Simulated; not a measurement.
# O4ClBi2Dy, RPBE: a self-consistent calculation at fixed positions

Program: an electronic-structure code (development build), plane waves with its own PAW datasets. The cell is a slab in vacuum. It was generated, and needn't be a real material.

## Input

Lengths are in Å, energies in eV and positions fractional. Keys for the starting density, mixing and convergence are left out.

```yaml
crystal:
  lattice:
    - [8.691331, 0.0, 0.0]
    - [-0.093216, -3.809289, 0.0]
    - [0.0, 0.0, 19.08979823]
  atoms:
    - { symbol: O, position: [0.855281, 0.008624, 0.55323748] }
    - { symbol: O, position: [0.830711, 0.451521, 0.45449068] }
    - { symbol: O, position: [0.161122, 0.992158, 0.554736] }
    - { symbol: O, position: [0.133447, 0.500136, 0.44526401] }
    - { symbol: Cl, position: [0.520792, 0.050943, 0.45275462] }
    - { symbol: Bi, position: [0.718587, 0.543637, 0.55283068] }
    - { symbol: Bi, position: [0.275291, 0.479076, 0.55294945] }
    - { symbol: Dy, position: [0.985232, 0.01351, 0.45923764], spin: 5.0 }
kpoints:
  mp_grid: { grid: [2, 5, 1], shift: [0.5, 0.5, 0.0] }
magnetization:
  spin_polarized: true
scf:
  occupations: { method: fermi_dirac, width: 0.1486 }
hamiltonian:
  pseudopotentials: { kind: paw }
  xc: rpbe
efield:
  axis: 3
  dipole_correction: true
basis:
  ecutwfc: 420
```

## Result

- Free energy: -38802.9068 eV per cell, -4850.3633 eV per atom (its zero depends on the PAW datasets)
- Energy extrapolated to zero smearing: -38802.7347 eV per cell
- Valence electrons: 81
- k-points at the start of the run: 5
- Spin: collinear
- Total spin moment of the cell: about 5.1 μB

Electrons near each atom are the smooth valence density's integral over a sphere (radii in Å: O 0.95, Cl 1.28, Bi 1.40, Dy 1.40). The spheres may overlap, only waves up to 11 Å⁻¹ are summed, and the values aren't ionic charges. The spin moments are the program's own, from other spheres that don't overlap.

| Atom | Electrons | Spin moment, μB |
|---|---|---|
| O 1 | 5.69 | 0.01 |
| O 2 | 5.65 | 0.05 |
| O 3 | 5.67 | 0.00 |
| O 4 | 5.56 | 0.06 |
| Cl 5 | 6.11 | 0.00 |
| Bi 6 | 12.75 | 0.00 |
| Bi 7 | 12.71 | 0.00 |
| Dy 8 | 17.94 | 4.83 |

Long-wave Fourier components of the smooth valence density, as its integral over the cell times exp(-iG·r), in electrons:

| h k l | d, Å | Re | Im |
|---|---|---|---|
| 0 0 1 | 19.090 | -76.0 | 2.73 |
| 0 0 2 | 9.545 | 62.3 | -4.45 |
| 1 0 0 | 8.689 | 20.6 | 2.86 |
| 1 0 1 | 7.908 | -18.9 | -6.82 |
| 1 0 -1 | 7.908 | -20.5 | 1.15 |
| 1 0 2 | 6.425 | 15.6 | 10.3 |
| 1 0 -2 | 6.425 | 18.6 | -4.77 |
| 0 0 3 | 6.363 | -42.8 | 4.58 |
| 1 0 3 | 5.134 | -11.0 | -12.8 |
| 1 0 -3 | 5.134 | -15.2 | 7.66 |
| 0 0 4 | 4.772 | 21.3 | -3.13 |
| 2 0 0 | 4.344 | -6.72 | 0.33 |
| 2 0 1 | 4.236 | 5.82 | -12.1 |
| 2 0 -1 | 4.236 | 5.92 | 11.1 |

This state isn't known to be the ground state. An open f shell has many self-consistent states, and a run often ends in a higher one.
